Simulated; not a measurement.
# CsRbLi2Cr2O8, r2SCAN: a self-consistent calculation at fixed positions

Program: an electronic-structure code (development build), plane waves with its own PAW datasets. The cell is a crystal's, with a point defect. It was generated, and needn't be a real material.

## Input

Lengths are in Å, energies in eV and positions fractional. Keys for the starting density, mixing and convergence are left out.

```yaml
crystal:
  lattice:
    - [5.539726, 0.070081, -0.026874]
    - [-2.709171, 4.573423, 0.002016]
    - [-0.045644, -0.022398, 9.452141]
  atoms:
    - { symbol: Cs, position: [0.992532, 0.989908, 0.996185] }
    - { symbol: Rb, position: [0.980382, 0.989403, 0.498328] }
    - { symbol: Li, position: [0.332786, 0.676566, 0.178855] }
    - { symbol: Li, position: [0.682486, 0.352153, 0.690935] }
    - { symbol: Cr, position: [0.32755, 0.662731, 0.800101] }
    - { symbol: Cr, position: [0.663974, 0.305651, 0.296766] }
    - { symbol: O, position: [0.331536, 0.67015, 0.975519] }
    - { symbol: O, position: [0.665525, 0.330061, 0.475512] }
    - { symbol: O, position: [0.361309, 0.352707, 0.242667] }
    - { symbol: O, position: [0.652885, 0.032526, 0.231859] }
    - { symbol: O, position: [0.968837, 0.629756, 0.233431] }
    - { symbol: O, position: [0.370895, 0.390341, 0.741643] }
    - { symbol: O, position: [0.045084, 0.647406, 0.744067] }
    - { symbol: O, position: [0.6001, 0.950694, 0.744312] }
kpoints:
  mp_grid: { grid: [4, 4, 2], shift: [0.5, 0.0, 0.0] }
magnetization:
  spin_polarized: false
scf:
  occupations: { method: fermi_dirac }
  lower_state_search: "off"
hamiltonian:
  pseudopotentials: { kind: paw }
  xc: r2scan
total_charge: 1
basis:
  ecutwfc: 500
```

## Result

- Free energy: -20698.0366 eV per cell, -1478.4312 eV per atom (its zero depends on the PAW datasets)
- Energy extrapolated to zero smearing: -20697.8965 eV per cell
- Valence electrons: 99
- k-points at the start of the run: 16
- Spin: not polarised

Electrons near each atom are the smooth valence density's integral over a sphere (radii in Å: Cs 1.40, Rb 1.40, Li 1.40, Cr 1.40, O 0.95). The spheres may overlap, only waves up to 11 Å⁻¹ are summed, and the values aren't ionic charges.

| Atom | Electrons |
|---|---|
| Cs 1 | 6.68 |
| Rb 2 | 7.43 |
| Li 3 | 3.69 |
| Li 4 | 3.50 |
| Cr 5 | 16.92 |
| Cr 6 | 15.79 |
| O 7 | 5.67 |
| O 8 | 5.61 |
| O 9 | 5.49 |
| O 10 | 5.80 |
| O 11 | 5.52 |
| O 12 | 5.65 |
| O 13 | 5.74 |
| O 14 | 5.70 |

Long-wave Fourier components of the smooth valence density, as its integral over the cell times exp(-iG·r), in electrons:

| h k l | d, Å | Re | Im |
|---|---|---|---|
| 0 0 1 | 9.452 | 1.06 | 0.20 |
| 1 0 0 | 4.802 | -10.9 | -0.19 |
| 0 0 2 | 4.726 | -31.6 | 9.11 |
| 1 -1 0 | 4.694 | -12.5 | 1.65 |
| 0 1 0 | 4.607 | -9.57 | 1.10 |
| 1 0 -1 | 4.300 | -20.1 | -15.3 |
| 1 0 1 | 4.263 | 18.8 | -17.1 |
| 1 -1 -1 | 4.213 | 16.5 | 14.5 |
| 1 -1 1 | 4.194 | -19.0 | 15.7 |
| 0 1 -1 | 4.149 | 19.1 | 18.8 |
| 0 1 1 | 4.134 | -21.6 | 13.6 |
| 1 0 -2 | 3.386 | 16.0 | 6.54 |
| 1 0 2 | 3.350 | 17.3 | -3.74 |
| 1 -1 -2 | 3.340 | 17.7 | 4.59 |

This state isn't known to be the ground state.
